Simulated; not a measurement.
# Sb4Pd4, a composed functional: a self-consistent calculation at fixed positions

Program: an electronic-structure code (development build), plane waves with its own PAW datasets. The cell is strained, with displaced atoms. It was generated, and needn't be a real material.

## Input

Lengths are in Å, energies in eV and positions fractional. Keys for the starting density, mixing and convergence are left out.

```yaml
crystal:
  lattice:
    - [6.025446, 3.454146, 0.034222]
    - [-2.01983, 3.473801, 0.08174]
    - [-0.032463, 0.11022, 5.671369]
  atoms:
    - { symbol: Sb, position: [0.167331, 0.511572, 0.252258] }
    - { symbol: Sb, position: [0.674763, 0.996005, 0.252255] }
    - { symbol: Sb, position: [0.331336, 0.006696, 0.736791] }
    - { symbol: Sb, position: [0.835499, 0.508978, 0.726113] }
    - { symbol: Pd, position: [0.000725, 0.975685, 0.022158] }
    - { symbol: Pd, position: [0.506283, 0.51153, 0.987716] }
    - { symbol: Pd, position: [0.002673, 0.964771, 0.476852] }
    - { symbol: Pd, position: [0.51496, 0.510252, 0.468209] }
kpoints:
  mp_grid: { grid: [3, 5, 3], shift: [0.5, 0.5, 0.0] }
magnetization:
  spin_polarized: false
scf:
  occupations: { method: gaussian, width: 0.0403 }
  lower_state_search: "off"
hamiltonian:
  pseudopotentials: { kind: paw }
  xc: { exchange: r2scan, correlation: pbesol }
basis:
  ecutwfc: 500
```

## Result

- Free energy: -54012.1984 eV per cell, -6751.5248 eV per atom (its zero depends on the PAW datasets)
- Energy extrapolated to zero smearing: -54012.1977 eV per cell
- Valence electrons: 132
- k-points at the start of the run: 23
- Spin: not polarised

Electrons near each atom are the smooth valence density's integral over a sphere (radii in Å: Sb 1.40, Pd 1.40). The spheres may overlap, only waves up to 11 Å⁻¹ are summed, and the values aren't ionic charges.

| Atom | Electrons |
|---|---|
| Sb 1 | 13.25 |
| Sb 2 | 13.27 |
| Sb 3 | 13.13 |
| Sb 4 | 13.18 |
| Pd 5 | 17.56 |
| Pd 6 | 17.47 |
| Pd 7 | 17.69 |
| Pd 8 | 17.60 |

Long-wave Fourier components of the smooth valence density, as its integral over the cell times exp(-iG·r), in electrons:

| h k l | d, Å | Re | Im |
|---|---|---|---|
| 1 0 0 | 6.945 | 0.92 | 1.97 |
| 0 0 1 | 5.668 | -2.97 | -6.58 |
| 1 0 1 | 4.412 | -0.04 | -3.87 |
| 1 0 -1 | 4.370 | -1.35 | 1.40 |
| 0 1 0 | 4.016 | -0.41 | 8.36 |
| 1 -1 0 | 3.486 | 32.5 | -5.56 |
| 2 0 0 | 3.473 | 30.8 | -3.39 |
| 1 1 0 | 3.467 | 31.4 | 2.04 |
| 0 1 1 | 3.340 | 2.17 | -2.73 |
| 0 1 -1 | 3.216 | -0.95 | 1.12 |
| 1 1 1 | 3.011 | 32.6 | -4.80 |
| 1 -1 -1 | 3.010 | -28.8 | 7.24 |
| 2 0 1 | 2.974 | -28.7 | -3.85 |
| 2 0 -1 | 2.948 | 31.5 | 3.70 |

This state isn't known to be the ground state.
